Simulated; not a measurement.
# B2N2, PBE: a self-consistent calculation at fixed positions

Program: an electronic-structure code (development build), plane waves with its own PAW datasets. The cell is strained, with displaced atoms. It was generated, and needn't be a real material.

## Input

Lengths are in Å, energies in eV and positions fractional. Keys for the starting density, mixing and convergence are left out.

```yaml
crystal:
  lattice:
    - [1.276473, 2.227464, -0.013321]
    - [-1.273502, 2.225749, -0.015989]
    - [0.004418, -0.028019, 4.32799]
  atoms:
    - { symbol: B, position: [0.685588, 0.66262, 0.011567] }
    - { symbol: B, position: [0.324154, 0.336973, 0.492139] }
    - { symbol: "N", position: [0.651011, 0.655387, 0.385041] }
    - { symbol: "N", position: [0.299955, 0.350209, 0.867899] }
kpoints:
  mp_grid: { grid: [8, 8, 4], shift: [0.0, 0.5, 0.5] }
magnetization:
  spin_polarized: false
scf:
  occupations: { method: fermi_dirac }
  lower_state_search: "off"
hamiltonian:
  pseudopotentials: { kind: paw }
  xc: pbe
basis:
  ecutwfc: 420
```

## Result

- Free energy: -1084.0974 eV per cell, -271.0244 eV per atom (its zero depends on the PAW datasets)
- Energy extrapolated to zero smearing: -1084.0974 eV per cell
- Valence electrons: 16
- k-points at the start of the run: 128
- Spin: not polarised

Electrons near each atom are the smooth valence density's integral over a sphere (radii in Å: B 1.15, N 1.02). The spheres may overlap, only waves up to 11 Å⁻¹ are summed, and the values aren't ionic charges.

| Atom | Electrons |
|---|---|
| B 1 | 3.99 |
| B 2 | 4.24 |
| N 3 | 5.48 |
| N 4 | 5.38 |

Long-wave Fourier components of the smooth valence density, as its integral over the cell times exp(-iG·r), in electrons:

| h k l | d, Å | Re | Im |
|---|---|---|---|
| 0 0 1 | 4.328 | -0.29 | 0.12 |
| 1 1 0 | 2.227 | -3.20 | -0.32 |
| 1 0 0 | 2.214 | -2.87 | -0.34 |
| 0 1 0 | 2.212 | -3.66 | 0.05 |
| 0 0 2 | 2.164 | 1.45 | 4.89 |
| 1 1 -1 | 1.990 | 2.31 | 2.22 |
| 0 1 -1 | 1.976 | -2.36 | -1.51 |
| 1 0 -1 | 1.975 | -2.09 | -2.11 |
| 1 1 1 | 1.969 | -2.85 | 1.41 |
| 1 0 1 | 1.967 | 3.13 | -1.36 |
| 0 1 1 | 1.963 | 2.44 | -1.69 |
| 1 1 -2 | 1.562 | -0.32 | 0.93 |
| 0 1 -2 | 1.553 | -0.18 | 1.59 |
| 1 0 -2 | 1.551 | -0.34 | 1.27 |

This state isn't known to be the ground state.
